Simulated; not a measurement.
# TlSc2Cl6Bi, a composed functional: a self-consistent calculation at fixed positions

Program: an electronic-structure code (development build), plane waves with its own PAW datasets. The cell is a known structure type with other elements put in, at an estimated volume. It was generated, and needn't be a real material.

## Input

Lengths are in Å, energies in eV and positions fractional. Keys for the starting density, mixing and convergence are left out.

```yaml
crystal:
  lattice:
    - [0.0, 5.261401, 5.261401]
    - [5.261401, 0.0, 5.261401]
    - [5.261401, 5.261401, 0.0]
  atoms:
    - { symbol: Tl, position: [0.5, 0.5, 0.5] }
    - { symbol: Sc, position: [0.25, 0.25, 0.25] }
    - { symbol: Sc, position: [0.75, 0.75, 0.75] }
    - { symbol: Cl, position: [0.77, 0.23, 0.23] }
    - { symbol: Cl, position: [0.23, 0.77, 0.23] }
    - { symbol: Cl, position: [0.23, 0.77, 0.77] }
    - { symbol: Cl, position: [0.77, 0.23, 0.77] }
    - { symbol: Cl, position: [0.23, 0.23, 0.77] }
    - { symbol: Cl, position: [0.77, 0.77, 0.23] }
    - { symbol: Bi, position: [0.0, 0.0, 0.0] }
kpoints:
  mp_grid: { grid: [2, 2, 2], shift: [0, 0, 0] }
magnetization:
  spin_polarized: false
scf:
  occupations: { method: fermi_dirac }
hamiltonian:
  pseudopotentials: { kind: paw }
  xc:
    exchange: pbe
    correlation: pbe
    exx: { coeff: 0.137, omega: 0.119 }
basis:
  ecutwfc: 420
```

## Result

The hybrid ran on the mesh above. Its free energy and density were then corrected to a 3×3×3 mesh, by adding the change that a PBE run showed between the two meshes.

- Free energy: -34595.4119 eV per cell, -3459.5412 eV per atom (its zero depends on the PAW datasets)
- Valence electrons: 92
- k-points at the start of the run: 3
- Spin: not polarised

Electrons near each atom are the smooth valence density's integral over a sphere (radii in Å: Tl 1.40, Sc 1.40, Cl 1.28, Bi 1.40). The spheres may overlap, only waves up to 11 Å⁻¹ are summed, and the values aren't ionic charges.

| Atom | Electrons |
|---|---|
| Tl 1 | 11.28 |
| Sc 2 | 9.11 |
| Sc 3 | 9.11 |
| Cl 4 | 6.31 |
| Cl 5 | 6.31 |
| Cl 6 | 6.31 |
| Cl 7 | 6.31 |
| Cl 8 | 6.31 |
| Cl 9 | 6.31 |
| Bi 10 | 13.15 |

Long-wave Fourier components of the smooth valence density, as its integral over the cell times exp(-iG·r), in electrons:

| h k l | d, Å | Re | Im |
|---|---|---|---|
| 0 0 1 | 6.075 | 5.99 | 0.00 |
| 0 1 0 | 6.075 | 5.99 | 0.00 |
| 1 0 0 | 6.075 | 5.99 | 0.00 |
| 1 1 1 | 6.075 | 5.99 | 0.00 |
| 0 1 1 | 5.261 | 16.4 | 0.00 |
| 1 0 1 | 5.261 | 16.4 | 0.00 |
| 1 1 0 | 5.261 | 16.4 | 0.00 |
| 0 1 -1 | 3.720 | 23.8 | 0.00 |
| 1 0 -1 | 3.720 | 23.8 | 0.00 |
| 1 1 2 | 3.720 | 23.8 | 0.00 |
| 1 2 1 | 3.720 | 23.8 | 0.00 |
| 1 -1 0 | 3.720 | 23.8 | 0.00 |
| 2 1 1 | 3.720 | 23.8 | 0.00 |
| 0 1 2 | 3.173 | 0.02 | 0.00 |

This state isn't known to be the ground state.
